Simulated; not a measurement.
# F6KVCs, PBE: a self-consistent calculation at fixed positions

Program: an electronic-structure code (development build), plane waves with its own PAW datasets. The cell is a crystal's, with a point defect. It was generated, and needn't be a real material.

## Input

Lengths are in Å, energies in eV and positions fractional. Keys for the starting density, mixing and convergence are left out.

```yaml
crystal:
  lattice:
    - [0.069521, 4.70815, 4.730985]
    - [4.554795, 0.126975, 4.673531]
    - [4.630468, 4.726369, 0.051302]
  atoms:
    - { symbol: F, position: [0.77846, 0.222652, 0.214856], spin: 0.0 }
    - { symbol: F, position: [0.215047, 0.784606, 0.214032], spin: 0.0 }
    - { symbol: F, position: [0.211559, 0.78515, 0.78467], spin: 0.0 }
    - { symbol: F, position: [0.785324, 0.21475, 0.782029], spin: 0.0 }
    - { symbol: F, position: [0.212442, 0.221981, 0.787799], spin: 0.0 }
    - { symbol: F, position: [0.780411, 0.782959, 0.218248], spin: 0.0 }
    - { symbol: K, position: [0.50543, 0.496612, 0.492247], spin: 0.0 }
    - { symbol: V, position: [0.001471, 0.993421, 0.000106], spin: 2.0 }
    - { symbol: Cs, position: [0.251696, 0.242567, 0.251152], spin: 0.0 }
kpoints:
  mp_grid: { grid: [4, 4, 4], shift: [0.5, 0.0, 0.0] }
magnetization:
  spin_polarized: true
scf:
  occupations: { method: fermi_dirac }
hamiltonian:
  pseudopotentials: { kind: paw }
  xc: pbe
total_charge: -1
basis:
  ecutwfc: 420
```

## Result

- Free energy: -14977.5616 eV per cell, -1664.1735 eV per atom (its zero depends on the PAW datasets)
- Energy extrapolated to zero smearing: -14977.4705 eV per cell
- Valence electrons: 74
- k-points at the start of the run: 32
- Spin: collinear
- Total spin moment of the cell: about 2.0 μB

Electrons near each atom are the smooth valence density's integral over a sphere (radii in Å: F 0.96, K 1.40, V 1.40, Cs 1.40). The spheres may overlap, only waves up to 11 Å⁻¹ are summed, and the values aren't ionic charges. The spin moments are the program's own, from other spheres that don't overlap.

| Atom | Electrons | Spin moment, μB |
|---|---|---|
| F 1 | 6.70 | 0.00 |
| F 2 | 6.70 | 0.01 |
| F 3 | 6.71 | 0.01 |
| F 4 | 6.70 | 0.00 |
| F 5 | 6.69 | 0.01 |
| F 6 | 6.70 | 0.01 |
| K 7 | 7.88 | 0.00 |
| V 8 | 12.52 | 1.52 |
| Cs 9 | 6.71 | 0.00 |

Long-wave Fourier components of the smooth valence density, as its integral over the cell times exp(-iG·r), in electrons:

| h k l | d, Å | Re | Im |
|---|---|---|---|
| 1 1 1 | 5.439 | 11.5 | 6.19 |
| 0 0 1 | 5.362 | 12.2 | -6.42 |
| 1 0 0 | 5.330 | 12.0 | -5.71 |
| 0 1 0 | 5.244 | 11.8 | -5.80 |
| 1 1 0 | 4.676 | 25.5 | 0.06 |
| 1 0 1 | 4.651 | 25.7 | 0.44 |
| 0 1 1 | 4.556 | 25.5 | 0.67 |
| 2 1 1 | 3.337 | 8.22 | 0.49 |
| 1 1 2 | 3.307 | 8.22 | 0.07 |
| 1 0 -1 | 3.266 | 8.13 | -1.44 |
| 1 2 1 | 3.260 | 7.70 | 1.85 |
| 0 1 -1 | 3.260 | 7.99 | 0.18 |
| 1 -1 0 | 3.205 | 7.86 | -1.05 |
| 2 1 2 | 2.843 | 0.84 | -2.86 |

This state isn't known to be the ground state.
